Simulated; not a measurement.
# F4Cd2, PBE: a self-consistent calculation at fixed positions

Program: an electronic-structure code (development build), plane waves with its own PAW datasets. The cell is a known structure type with other elements put in, at an estimated volume. It was generated, and needn't be a real material.

## Input

Lengths are in Å, energies in eV and positions fractional. Keys for the starting density, mixing and convergence are left out.

```yaml
crystal:
  lattice:
    - [5.328089, 0.0, 0.0]
    - [0.0, 5.328089, 0.0]
    - [0.0, 0.0, 3.629348]
  atoms:
    - { symbol: F, position: [0.3046, 0.3046, 0.0] }
    - { symbol: F, position: [0.1954, 0.8046, 0.5] }
    - { symbol: F, position: [0.6954, 0.6954, 0.0] }
    - { symbol: F, position: [0.8046, 0.1954, 0.5] }
    - { symbol: Cd, position: [0.0, 0.0, 0.0] }
    - { symbol: Cd, position: [0.5, 0.5, 0.5] }
kpoints:
  mp_grid: { grid: [4, 4, 5], shift: [0.5, 0.5, 0.0] }
magnetization:
  spin_polarized: false
scf:
  occupations: { method: fermi_dirac, width: 0.0321 }
  lower_state_search: "off"
hamiltonian:
  pseudopotentials: { kind: paw }
  xc: pbe
basis:
  ecutwfc: 420
```

## Result

- Free energy: -19744.2242 eV per cell, -3290.7040 eV per atom (its zero depends on the PAW datasets)
- Energy extrapolated to zero smearing: -19744.2242 eV per cell
- Valence electrons: 68
- k-points at the start of the run: 9
- Spin: not polarised

Electrons near each atom are the smooth valence density's integral over a sphere (radii in Å: F 0.96, Cd 1.40). The spheres may overlap, only waves up to 11 Å⁻¹ are summed, and the values aren't ionic charges.

| Atom | Electrons |
|---|---|
| F 1 | 6.66 |
| F 2 | 6.66 |
| F 3 | 6.66 |
| F 4 | 6.66 |
| Cd 5 | 18.45 |
| Cd 6 | 18.45 |

Long-wave Fourier components of the smooth valence density, as its integral over the cell times exp(-iG·r), in electrons:

| h k l | d, Å | Re | Im |
|---|---|---|---|
| 1 1 0 | 3.768 | 33.0 | 0.00 |
| 1 -1 0 | 3.768 | 33.0 | 0.00 |
| 0 1 1 | 3.000 | 19.4 | 0.00 |
| 0 1 -1 | 3.000 | 19.4 | 0.00 |
| 1 0 1 | 3.000 | 19.4 | 0.00 |
| 1 0 -1 | 3.000 | 19.4 | 0.00 |
| 0 2 0 | 2.664 | 8.98 | 0.00 |
| 2 0 0 | 2.664 | 8.98 | 0.00 |
| 1 1 1 | 2.614 | -18.0 | 0.00 |
| 1 1 -1 | 2.614 | -18.0 | 0.00 |
| 1 -1 1 | 2.614 | 18.0 | 0.00 |
| 1 -1 -1 | 2.614 | 18.0 | 0.00 |
| 1 2 0 | 2.383 | 11.3 | 0.00 |
| 1 -2 0 | 2.383 | -11.3 | 0.00 |

This state isn't known to be the ground state.
